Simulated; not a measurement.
# Ge2Ho2P4, PBE +U: a self-consistent calculation at fixed positions

Program: an electronic-structure code (development build), plane waves with its own PAW datasets. The cell is a known structure type with other elements put in, at an estimated volume. It was generated, and needn't be a real material.

## Input

Lengths are in Å, energies in eV and positions fractional. Keys for the starting density, mixing and convergence are left out.

```yaml
crystal:
  lattice:
    - [0.0, 5.761656, 0.0]
    - [5.761656, 0.0, 0.0]
    - [2.880828, 2.880828, -5.677236]
  atoms:
    - { symbol: Ge, position: [0.5, 0.5, 0.0] }
    - { symbol: Ge, position: [0.25, 0.75, 0.5] }
    - { symbol: Ho, position: [0.0, 0.0, 0.0] }
    - { symbol: Ho, position: [0.75, 0.25, 0.5] }
    - { symbol: P, position: [0.375, 0.389, 0.75] }
    - { symbol: P, position: [0.611, 0.125, 0.25] }
    - { symbol: P, position: [0.875, 0.861, 0.75] }
    - { symbol: P, position: [0.139, 0.625, 0.25] }
kpoints:
  mp_grid: { grid: [4, 4, 3], shift: [0.0, 0.0, 0.5] }
magnetization:
  spin_polarized: false
scf:
  occupations: { method: fermi_dirac, width: 0.0239 }
hamiltonian:
  pseudopotentials: { kind: paw }
  xc: pbe
  hubbard:
    projectors: all-electron-ortho-atomic
    sites: [{ species: Ho, l: f, u_eff: 4.24 }]
basis:
  ecutwfc: 420
```

## Result

- Free energy: -34243.8290 eV per cell, -4280.4786 eV per atom (its zero depends on the PAW datasets)
- Energy extrapolated to zero smearing: -34243.8113 eV per cell
- Valence electrons: 90
- k-points at the start of the run: 17
- Spin: not polarised

Electrons near each atom are the smooth valence density's integral over a sphere (radii in Å: Ge 1.40, Ho 1.40, P 1.39). The spheres may overlap, only waves up to 11 Å⁻¹ are summed, and the values aren't ionic charges.

| Atom | Electrons |
|---|---|
| Ge 1 | 12.92 |
| Ge 2 | 12.92 |
| Ho 3 | 19.22 |
| Ho 4 | 19.22 |
| P 5 | 4.72 |
| P 6 | 4.72 |
| P 7 | 4.72 |
| P 8 | 4.72 |

Eigenvalues of the Hubbard occupation matrices (for one spin):

- Ho 3 4f: 0.01 0.27 0.99 1.00 1.00 1.00 1.00
- Ho 4 4f: 0.01 0.27 0.99 1.00 1.00 1.00 1.00

Long-wave Fourier components of the smooth valence density, as its integral over the cell times exp(-iG·r), in electrons:

| h k l | d, Å | Re | Im |
|---|---|---|---|
| 0 1 0 | 5.138 | 5.17 | -5.17 |
| 0 1 1 | 5.138 | 5.17 | 5.17 |
| 1 0 0 | 5.138 | 5.17 | 5.17 |
| 1 0 1 | 5.138 | 5.17 | -5.17 |
| 1 1 0 | 3.310 | 49.1 | 9.07 |
| 1 1 2 | 3.310 | 49.1 | -9.08 |
| 1 -1 1 | 3.310 | 49.1 | 9.07 |
| 1 -1 -1 | 3.310 | 49.1 | -9.07 |
| 0 1 2 | 3.163 | 4.51 | -4.51 |
| 0 1 -1 | 3.163 | 4.52 | 4.51 |
| 1 0 2 | 3.163 | 4.51 | 4.51 |
| 1 0 -1 | 3.163 | 4.51 | -4.52 |
| 0 2 1 | 2.881 | 38.7 | 0.00 |
| 2 0 1 | 2.881 | 38.7 | 0.00 |

This state isn't known to be the ground state.
